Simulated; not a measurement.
# Bi2O2Cl2, PBE: a self-consistent calculation at fixed positions

Program: an electronic-structure code (development build), plane waves with its own PAW datasets. The cell is strained, with displaced atoms. It was generated, and needn't be a real material.

## Input

Lengths are in Å, energies in eV and positions fractional. Keys for the starting density, mixing and convergence are left out.

```yaml
crystal:
  lattice:
    - [4.052544, 0.050443, 0.021091]
    - [0.050443, 3.895223, -0.017973]
    - [0.039959, -0.034051, 7.346571]
  atoms:
    - { symbol: Bi, position: [0.980723, 0.48743, 0.166529] }
    - { symbol: Bi, position: [0.477105, 0.985242, 0.797597] }
    - { symbol: O, position: [0.98251, 0.969392, 0.967791] }
    - { symbol: O, position: [0.45524, 0.515891, 0.983959] }
    - { symbol: Cl, position: [0.010714, 0.505662, 0.609558] }
    - { symbol: Cl, position: [0.476424, 0.020486, 0.334557] }
kpoints:
  mp_grid: { grid: [5, 5, 3], shift: [0.0, 0.5, 0.0] }
magnetization:
  spin_polarized: false
scf:
  occupations: { method: fermi_dirac, width: 0.1111 }
  lower_state_search: "off"
hamiltonian:
  pseudopotentials: { kind: paw }
  xc: pbe
basis:
  ecutwfc: 420
```

## Result

- Free energy: -28089.0809 eV per cell, -4681.5135 eV per atom (its zero depends on the PAW datasets)
- Energy extrapolated to zero smearing: -28089.0809 eV per cell
- Valence electrons: 56
- k-points at the start of the run: 38
- Spin: not polarised

Electrons near each atom are the smooth valence density's integral over a sphere (radii in Å: Bi 1.40, O 0.95, Cl 1.28). The spheres may overlap, only waves up to 11 Å⁻¹ are summed, and the values aren't ionic charges.

| Atom | Electrons |
|---|---|
| Bi 1 | 12.49 |
| Bi 2 | 12.53 |
| O 3 | 5.58 |
| O 4 | 5.59 |
| Cl 5 | 6.20 |
| Cl 6 | 6.20 |

Long-wave Fourier components of the smooth valence density, as its integral over the cell times exp(-iG·r), in electrons:

| h k l | d, Å | Re | Im |
|---|---|---|---|
| 0 0 1 | 7.346 | 13.7 | 1.51 |
| 1 0 0 | 4.051 | 0.25 | -2.12 |
| 0 1 0 | 3.894 | -0.12 | 1.17 |
| 0 0 2 | 3.673 | -4.21 | -0.38 |
| 1 0 1 | 3.564 | 2.67 | -9.61 |
| 1 0 -1 | 3.531 | -1.08 | 9.33 |
| 0 1 -1 | 3.454 | 1.35 | -8.93 |
| 0 1 1 | 3.427 | -3.01 | 11.7 |
| 1 1 0 | 2.844 | -12.5 | -0.84 |
| 1 -1 0 | 2.772 | -12.3 | -0.20 |
| 1 0 2 | 2.736 | 5.77 | -14.9 |
| 1 0 -2 | 2.707 | 2.63 | 14.4 |
| 0 1 -2 | 2.685 | -3.77 | -14.9 |
| 0 1 2 | 2.659 | -5.25 | 16.9 |

This state isn't known to be the ground state.
